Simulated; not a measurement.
# Sb4H12, r2SCAN: a self-consistent calculation at fixed positions

Program: an electronic-structure code (development build), plane waves with its own PAW datasets. The cell is a known structure type with other elements put in, at an estimated volume. It was generated, and needn't be a real material.

## Input

Lengths are in Å, energies in eV and positions fractional. Keys for the starting density, mixing and convergence are left out.

```yaml
crystal:
  lattice:
    - [6.873017, 0.0, 0.0]
    - [0.0, 6.873017, 0.0]
    - [0.0, 0.0, 6.873017]
  atoms:
    - { symbol: Sb, position: [0.25, 0.25, 0.25] }
    - { symbol: Sb, position: [0.25, 0.75, 0.75] }
    - { symbol: Sb, position: [0.75, 0.75, 0.25] }
    - { symbol: Sb, position: [0.75, 0.25, 0.75] }
    - { symbol: H, position: [0.184, 0.5, 0.0] }
    - { symbol: H, position: [0.0, 0.684, 0.5] }
    - { symbol: H, position: [0.816, 0.5, 0.0] }
    - { symbol: H, position: [0.0, 0.316, 0.5] }
    - { symbol: H, position: [0.0, 0.184, 0.5] }
    - { symbol: H, position: [0.5, 0.0, 0.684] }
    - { symbol: H, position: [0.0, 0.816, 0.5] }
    - { symbol: H, position: [0.5, 0.0, 0.316] }
    - { symbol: H, position: [0.316, 0.5, 0.0] }
    - { symbol: H, position: [0.5, 0.0, 0.184] }
    - { symbol: H, position: [0.684, 0.5, 0.0] }
    - { symbol: H, position: [0.5, 0.0, 0.816] }
kpoints:
  mp_grid: { grid: [3, 3, 3], shift: [0.5, 0.5, 0.5] }
magnetization:
  spin_polarized: false
scf:
  occupations: { method: fermi_dirac }
  lower_state_search: "off"
hamiltonian:
  pseudopotentials: { kind: paw }
  xc: r2scan
total_charge: -1
basis:
  ecutwfc: 500
```

## Result

- Free energy: -26171.4349 eV per cell, -1635.7147 eV per atom (its zero depends on the PAW datasets)
- Energy extrapolated to zero smearing: -26171.2674 eV per cell
- Valence electrons: 73
- k-points at the start of the run: 4
- Spin: not polarised

Electrons near each atom are the smooth valence density's integral over a sphere (radii in Å: Sb 1.40, H 0.66). The spheres may overlap, only waves up to 11 Å⁻¹ are summed, and the values aren't ionic charges.

| Atom | Electrons |
|---|---|
| Sb 1 | 12.89 |
| Sb 2 | 12.89 |
| Sb 3 | 12.89 |
| Sb 4 | 12.89 |
| H 5 | 0.65 |
| H 6 | 0.65 |
| H 7 | 0.65 |
| H 8 | 0.65 |
| H 9 | 0.65 |
| H 10 | 0.65 |
| H 11 | 0.65 |
| H 12 | 0.65 |
| H 13 | 0.65 |
| H 14 | 0.65 |
| H 15 | 0.65 |
| H 16 | 0.65 |

Long-wave Fourier components of the smooth valence density, as its integral over the cell times exp(-iG·r), in electrons:

| h k l | d, Å | Re | Im |
|---|---|---|---|
| 0 1 1 | 4.860 | -2.99 | 0.00 |
| 0 1 -1 | 4.860 | -2.99 | 0.00 |
| 1 0 1 | 4.860 | -2.99 | 0.00 |
| 1 0 -1 | 4.860 | -2.99 | 0.00 |
| 1 1 0 | 4.860 | -2.99 | 0.00 |
| 1 -1 0 | 4.860 | -2.99 | 0.00 |
| 1 1 1 | 3.968 | 0.00 | 42.9 |
| 1 1 -1 | 3.968 | 0.00 | -42.9 |
| 1 -1 1 | 3.968 | 0.00 | -42.9 |
| 1 -1 -1 | 3.968 | 0.00 | 42.9 |
| 0 0 2 | 3.437 | -35.6 | 0.00 |
| 0 2 0 | 3.437 | -35.6 | 0.00 |
| 2 0 0 | 3.437 | -35.6 | 0.00 |
| 0 1 2 | 3.074 | -4.35 | 0.00 |

This state isn't known to be the ground state.
